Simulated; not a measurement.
# Au2Zn4Cu2, r2SCAN: a self-consistent calculation at fixed positions

Program: an electronic-structure code (development build), plane waves with its own PAW datasets. The cell is strained, with displaced atoms. It was generated, and needn't be a real material.

## Input

Lengths are in Å, energies in eV and positions fractional. Keys for the starting density, mixing and convergence are left out.

```yaml
crystal:
  lattice:
    - [-2.913217, 6.114976, 3.14208]
    - [2.821631, 0.077592, 2.89531]
    - [3.008694, 3.159962, -0.10947]
  atoms:
    - { symbol: Au, position: [0.99624, 0.989723, 0.994922] }
    - { symbol: Au, position: [0.499331, 0.501757, 0.005649] }
    - { symbol: Zn, position: [0.131532, 0.354492, 0.264463] }
    - { symbol: Zn, position: [0.633397, 0.855193, 0.252172] }
    - { symbol: Zn, position: [0.369769, 0.137763, 0.738838] }
    - { symbol: Zn, position: [0.87362, 0.625857, 0.743268] }
    - { symbol: Cu, position: [0.248796, 0.7563, 0.491731] }
    - { symbol: Cu, position: [0.751847, 0.249103, 0.490097] }
kpoints:
  mp_grid: { grid: [3, 5, 5], shift: [0.0, 0.5, 0.5] }
magnetization:
  spin_polarized: false
scf:
  occupations: { method: fermi_dirac }
  lower_state_search: "off"
hamiltonian:
  pseudopotentials: { kind: paw }
  xc: r2scan
basis:
  ecutwfc: 500
```

## Result

- Free energy: -52893.1069 eV per cell, -6611.6384 eV per atom (its zero depends on the PAW datasets)
- Energy extrapolated to zero smearing: -52893.0795 eV per cell
- Valence electrons: 124
- k-points at the start of the run: 38
- Spin: not polarised

Electrons near each atom are the smooth valence density's integral over a sphere (radii in Å: Au 1.40, Zn 1.40, Cu 1.40). The spheres may overlap, only waves up to 11 Å⁻¹ are summed, and the values aren't ionic charges.

| Atom | Electrons |
|---|---|
| Au 1 | 18.13 |
| Au 2 | 18.11 |
| Zn 3 | 11.54 |
| Zn 4 | 11.55 |
| Zn 5 | 11.53 |
| Zn 6 | 11.57 |
| Cu 7 | 18.65 |
| Cu 8 | 18.64 |

Long-wave Fourier components of the smooth valence density, as the integral over the cell of the density times exp(-iG·r), in electrons:

| h k l | d, Å | Re | Im |
|---|---|---|---|
| 1 0 0 | 7.035 | 0.63 | 0.24 |
| 1 0 1 | 3.767 | -0.23 | 2.05 |
| 0 0 1 | 3.618 | -6.39 | -1.84 |
| 0 1 1 | 3.528 | -0.17 | 2.07 |
| 0 1 0 | 3.526 | 0.20 | 0.51 |
| 2 0 0 | 3.517 | -7.08 | 0.93 |
| 1 1 1 | 3.440 | -4.71 | -0.17 |
| 1 -1 0 | 3.324 | -0.75 | -1.00 |
| 2 0 1 | 3.087 | 19.5 | 3.04 |
| 1 1 0 | 3.005 | 18.9 | -0.59 |
| 1 -1 -1 | 2.929 | 18.5 | 0.44 |
| 1 0 -1 | 2.854 | -0.91 | 0.02 |
| 2 1 1 | 2.783 | 0.41 | 1.70 |
| 2 -1 0 | 2.663 | -1.86 | -1.02 |

This state isn't known to be the ground state.
